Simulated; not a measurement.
# Sm2Cl4, PBE: a self-consistent calculation at fixed positions

Program: an electronic-structure code (development build), plane waves with its own PAW datasets. The cell is a known structure type with other elements put in, at an estimated volume. It was generated, and needn't be a real material.

## Input

Lengths are in Å, energies in eV and positions fractional. Keys for the starting density, mixing and convergence are left out.

```yaml
crystal:
  lattice:
    - [3.51004604, 3.51004604, 0.0]
    - [-3.51004604, 3.51004604, 0.0]
    - [0.0, 0.0, 7.02009207]
  atoms:
    - { symbol: Sm, position: [0.0, 0.0, 0.0], spin: 6.0 }
    - { symbol: Sm, position: [0.5, 0.5, 0.5], spin: 6.0 }
    - { symbol: Cl, position: [0.5, 0.0, 0.25] }
    - { symbol: Cl, position: [0.0, 0.5, 0.75] }
    - { symbol: Cl, position: [0.5, 0.0, 0.75] }
    - { symbol: Cl, position: [0.0, 0.5, 0.25] }
kpoints:
  mp_grid: { grid: [4, 4, 3], shift: [0.0, 0.0, 0.5] }
magnetization:
  spin_polarized: true
scf:
  occupations: { method: fermi_dirac }
hamiltonian:
  pseudopotentials: { kind: paw }
  xc: pbe
basis:
  ecutwfc: 420
```

## Result

- Free energy: -20821.2875 eV per cell, -3470.2146 eV per atom (its zero depends on the PAW datasets)
- Energy extrapolated to zero smearing: -20821.0671 eV per cell
- Valence electrons: 60
- k-points at the start of the run: 12
- Spin: collinear
- Total spin moment of the cell: about 12.0 μB

Electrons near each atom are the smooth valence density's integral over a sphere (radii in Å: Sm 1.40, Cl 1.28). The spheres may overlap, only waves up to 11 Å⁻¹ are summed, and the values aren't ionic charges. The spin moments are the program's own, from other spheres that don't overlap.

| Atom | Electrons | Spin moment, μB |
|---|---|---|
| Sm 1 | 13.72 | 5.87 |
| Sm 2 | 13.72 | 5.87 |
| Cl 3 | 6.25 | -0.01 |
| Cl 4 | 6.25 | -0.01 |
| Cl 5 | 6.25 | -0.01 |
| Cl 6 | 6.25 | -0.01 |

Long-wave Fourier components of the smooth valence density, as the integral over the cell of the density times exp(-iG·r), in electrons:

| h k l | d, Å | Re | Im |
|---|---|---|---|
| 0 1 1 | 4.053 | 22.1 | 0.00 |
| 0 1 -1 | 4.053 | 22.1 | 0.00 |
| 1 0 1 | 4.053 | 22.1 | 0.00 |
| 1 0 -1 | 4.053 | 22.1 | 0.00 |
| 1 1 0 | 3.510 | 2.90 | 0.00 |
| 1 -1 0 | 3.510 | 2.90 | 0.00 |
| 0 0 2 | 3.510 | 2.90 | 0.00 |
| 0 2 0 | 2.482 | 24.7 | 0.00 |
| 2 0 0 | 2.482 | 24.7 | 0.00 |
| 1 1 2 | 2.482 | 24.7 | 0.00 |
| 1 1 -2 | 2.482 | 24.7 | 0.00 |
| 1 -1 2 | 2.482 | 24.7 | 0.00 |
| 1 -1 -2 | 2.482 | 24.7 | 0.00 |
| 1 2 1 | 2.117 | 11.7 | 0.00 |

This state isn't known to be the ground state. An open f shell has many self-consistent states, and a run often ends in a higher one.
